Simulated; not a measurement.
# MnF2, a composed functional: a self-consistent calculation at fixed positions

Program: an electronic-structure code (development build), plane waves with its own PAW datasets. The cell is a known structure type with other elements put in, at an estimated volume. It was generated, and needn't be a real material.

## Input

Lengths are in Å, energies in eV and positions fractional. Keys for the starting density, mixing and convergence are left out.

```yaml
crystal:
  lattice:
    - [0.0, 2.421234, 2.421234]
    - [2.421234, 0.0, 2.421234]
    - [2.421234, 2.421234, 0.0]
  atoms:
    - { symbol: Mn, position: [0.0, 0.0, 0.0], spin: 4.5 }
    - { symbol: F, position: [0.25, 0.25, 0.25] }
    - { symbol: F, position: [0.75, 0.75, 0.75] }
kpoints:
  mp_grid: { grid: [4, 4, 4], shift: [0, 0, 0] }
magnetization:
  spin_polarized: true
scf:
  occupations: { method: fermi_dirac }
hamiltonian:
  pseudopotentials: { kind: paw }
  xc:
    exchange: pbe
    correlation: pbe
    exx: { coeff: 0.496, omega: 0.177 }
basis:
  ecutwfc: 420
```

## Result

The hybrid ran on the mesh above. Its free energy and density were then corrected to a 6×6×6 mesh, by adding the change that a PBE run showed between the two meshes.

- Free energy: -5517.2961 eV per cell, -1839.0987 eV per atom (its zero depends on the PAW datasets)
- Valence electrons: 29
- k-points at the start of the run: 8
- Spin: collinear
- Total spin moment of the cell: about 5.0 μB

Electrons near each atom are the smooth valence density's integral over a sphere (radii in Å: Mn 1.40, F 0.96). The spheres may overlap, only waves up to 11 Å⁻¹ are summed, and the values aren't ionic charges. The spin moments are the program's own, from other spheres that don't overlap.

| Atom | Electrons | Spin moment, μB |
|---|---|---|
| Mn 1 | 14.42 | 4.33 |
| F 2 | 6.90 | 0.09 |
| F 3 | 6.90 | 0.09 |

Long-wave Fourier components of the smooth valence density, as its integral over the cell times exp(-iG·r), in electrons:

| h k l | d, Å | Re | Im |
|---|---|---|---|
| 0 1 0 | 2.796 | 9.98 | 0.00 |
| 1 0 0 | 2.796 | 9.98 | 0.00 |
| 1 1 1 | 2.796 | 9.98 | 0.00 |
| 0 0 1 | 2.796 | 9.98 | 0.00 |
| 0 1 1 | 2.421 | -0.67 | 0.00 |
| 1 0 1 | 2.421 | -0.67 | 0.00 |
| 1 1 0 | 2.421 | -0.67 | 0.00 |
| 1 2 1 | 1.712 | 13.1 | 0.00 |
| 1 -1 0 | 1.712 | 13.1 | 0.00 |
| 2 1 1 | 1.712 | 13.1 | 0.00 |
| 0 1 -1 | 1.712 | 13.1 | 0.00 |
| 1 0 -1 | 1.712 | 13.1 | 0.00 |
| 1 1 2 | 1.712 | 13.1 | 0.00 |
| 0 2 1 | 1.460 | 5.14 | 0.00 |

This state isn't known to be the ground state.
